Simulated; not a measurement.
# SbY, PBE with spin-orbit coupling: a self-consistent calculation at fixed positions

Program: an electronic-structure code (development build), plane waves with its own PAW datasets. The cell is strained, with displaced atoms. It was generated, and needn't be a real material.

## Input

Lengths are in Å, energies in eV and positions fractional. Keys for the starting density, mixing and convergence are left out.

```yaml
crystal:
  lattice:
    - [0.071861, 3.054605, 3.061878]
    - [3.112073, -0.008406, 3.142145]
    - [3.123968, 3.146767, -0.020301]
  atoms:
    - { symbol: Sb, position: [0.04511, 0.946048, 0.986598] }
    - { symbol: "Y", position: [0.425984, 0.609905, 0.525781] }
kpoints:
  mp_grid: { grid: [5, 5, 5], shift: [0.5, 0.5, 0.0] }
magnetization:
  noncollinear: true
  spin_orbit: true
scf:
  occupations: { method: fermi_dirac, width: 0.066 }
hamiltonian:
  pseudopotentials: { kind: paw_fr }
  xc: pbe
basis:
  ecutwfc: 420
```

## Result

- Free energy: -10337.1273 eV per cell, -5168.5637 eV per atom (its zero depends on the PAW datasets)
- Energy extrapolated to zero smearing: -10337.1273 eV per cell
- Valence electrons: 26
- k-points at the start of the run: 63
- Spin: spinor wavefunctions, with every site's spin moment under 0.01 μB

Electrons near each atom are the smooth valence density's integral over a sphere (radii in Å: Sb 1.40, Y 1.40). The spheres may overlap, only waves up to 11 Å⁻¹ are summed, and the values aren't ionic charges.

| Atom | Electrons |
|---|---|
| Sb 1 | 13.46 |
| Y 2 | 9.01 |

Long-wave Fourier components of the smooth valence density, as its integral over the cell times exp(-iG·r), in electrons:

| h k l | d, Å | Re | Im |
|---|---|---|---|
| 0 0 1 | 3.626 | 4.05 | 1.89 |
| 0 1 0 | 3.607 | 4.86 | 7.50 |
| 1 1 1 | 3.595 | 4.36 | 3.83 |
| 1 0 0 | 3.485 | 4.19 | -5.58 |
| 1 1 0 | 3.111 | 14.5 | -0.71 |
| 1 0 1 | 3.103 | 14.2 | -0.20 |
| 0 1 1 | 3.081 | 11.7 | -0.22 |
| 0 1 -1 | 2.234 | 9.46 | -0.11 |
| 1 1 2 | 2.217 | 9.24 | -0.29 |
| 1 2 1 | 2.211 | 7.42 | 0.00 |
| 1 0 -1 | 2.167 | 8.59 | -0.38 |
| 2 1 1 | 2.162 | 9.65 | -0.66 |
| 1 -1 0 | 2.157 | 6.49 | -0.69 |
| 1 0 2 | 1.898 | 2.81 | -0.94 |

This state isn't known to be the ground state.
